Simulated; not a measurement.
# S8B3Ba2, r2SCAN: a self-consistent calculation at fixed positions

Program: an electronic-structure code (development build), plane waves with its own PAW datasets. The cell is a crystal's, with a point defect. It was generated, and needn't be a real material.

## Input

Lengths are in Å, energies in eV and positions fractional. Keys for the starting density, mixing and convergence are left out.

```yaml
crystal:
  lattice:
    - [6.409124, 0.073558, 0.047841]
    - [3.117688, -7.856214, -0.093349]
    - [2.039756, -0.060255, -5.521073]
  atoms:
    - { symbol: S, position: [0.273361, 0.008045, 0.760839] }
    - { symbol: S, position: [0.312511, 0.956408, 0.264694] }
    - { symbol: B, position: [0.859437, 0.713368, 0.620378] }
    - { symbol: B, position: [0.583282, 0.260577, 0.150023] }
    - { symbol: B, position: [0.434018, 0.043041, 0.955183] }
    - { symbol: S, position: [0.429559, 0.265343, 0.973727] }
    - { symbol: S, position: [0.731532, 0.711983, 0.448328] }
    - { symbol: Ba, position: [0.901378, 0.304974, 0.506838] }
    - { symbol: Ba, position: [0.214882, 0.677036, 0.048402] }
    - { symbol: S, position: [0.696313, 0.086842, 0.30977] }
    - { symbol: S, position: [0.777728, 0.928731, 0.856534] }
    - { symbol: S, position: [0.146217, 0.578122, 0.595965] }
    - { symbol: S, position: [0.716933, 0.42565, 0.073866] }
kpoints:
  mp_grid: { grid: [3, 3, 3], shift: [0.5, 0.0, 0.0] }
magnetization:
  spin_polarized: false
scf:
  occupations: { method: fermi_dirac }
  lower_state_search: "off"
hamiltonian:
  pseudopotentials: { kind: paw }
  xc: r2scan
basis:
  ecutwfc: 500
```

## Result

- Free energy: -19653.6327 eV per cell, -1511.8179 eV per atom (its zero depends on the PAW datasets)
- Energy extrapolated to zero smearing: -19653.5143 eV per cell
- Valence electrons: 77
- k-points at the start of the run: 14
- Spin: not polarised

Electrons near each atom are the smooth valence density's integral over a sphere (radii in Å: S 1.32, B 1.15, Ba 1.40). The spheres may overlap, only waves up to 11 Å⁻¹ are summed, and the values aren't ionic charges.

| Atom | Electrons |
|---|---|
| S 1 | 5.30 |
| S 2 | 5.30 |
| B 3 | 3.67 |
| B 4 | 3.86 |
| B 5 | 3.32 |
| S 6 | 5.89 |
| S 7 | 5.81 |
| Ba 8 | 7.33 |
| Ba 9 | 7.36 |
| S 10 | 5.50 |
| S 11 | 5.32 |
| S 12 | 5.56 |
| S 13 | 5.51 |

Long-wave Fourier components of the smooth valence density, as its integral over the cell times exp(-iG·r), in electrons:

| h k l | d, Å | Re | Im |
|---|---|---|---|
| 0 1 0 | 7.889 | 3.87 | -0.39 |
| 1 0 0 | 5.689 | -1.60 | 2.94 |
| 1 1 0 | 5.572 | -1.39 | 3.95 |
| 0 0 1 | 5.534 | 3.19 | -2.23 |
| 1 1 1 | 4.779 | 5.16 | 2.57 |
| 1 0 1 | 4.776 | -8.51 | -2.47 |
| 0 1 1 | 4.595 | -0.30 | -1.57 |
| 0 1 -1 | 4.468 | 5.94 | -2.93 |
| 1 -1 0 | 4.026 | -12.7 | -7.25 |
| 0 2 0 | 3.944 | -0.65 | -2.31 |
| 1 2 0 | 3.902 | -9.48 | -6.12 |
| 1 2 1 | 3.630 | -0.32 | 5.27 |
| 1 -1 1 | 3.627 | -1.45 | -2.56 |
| 1 0 -1 | 3.466 | -13.0 | -10.7 |

This state isn't known to be the ground state.
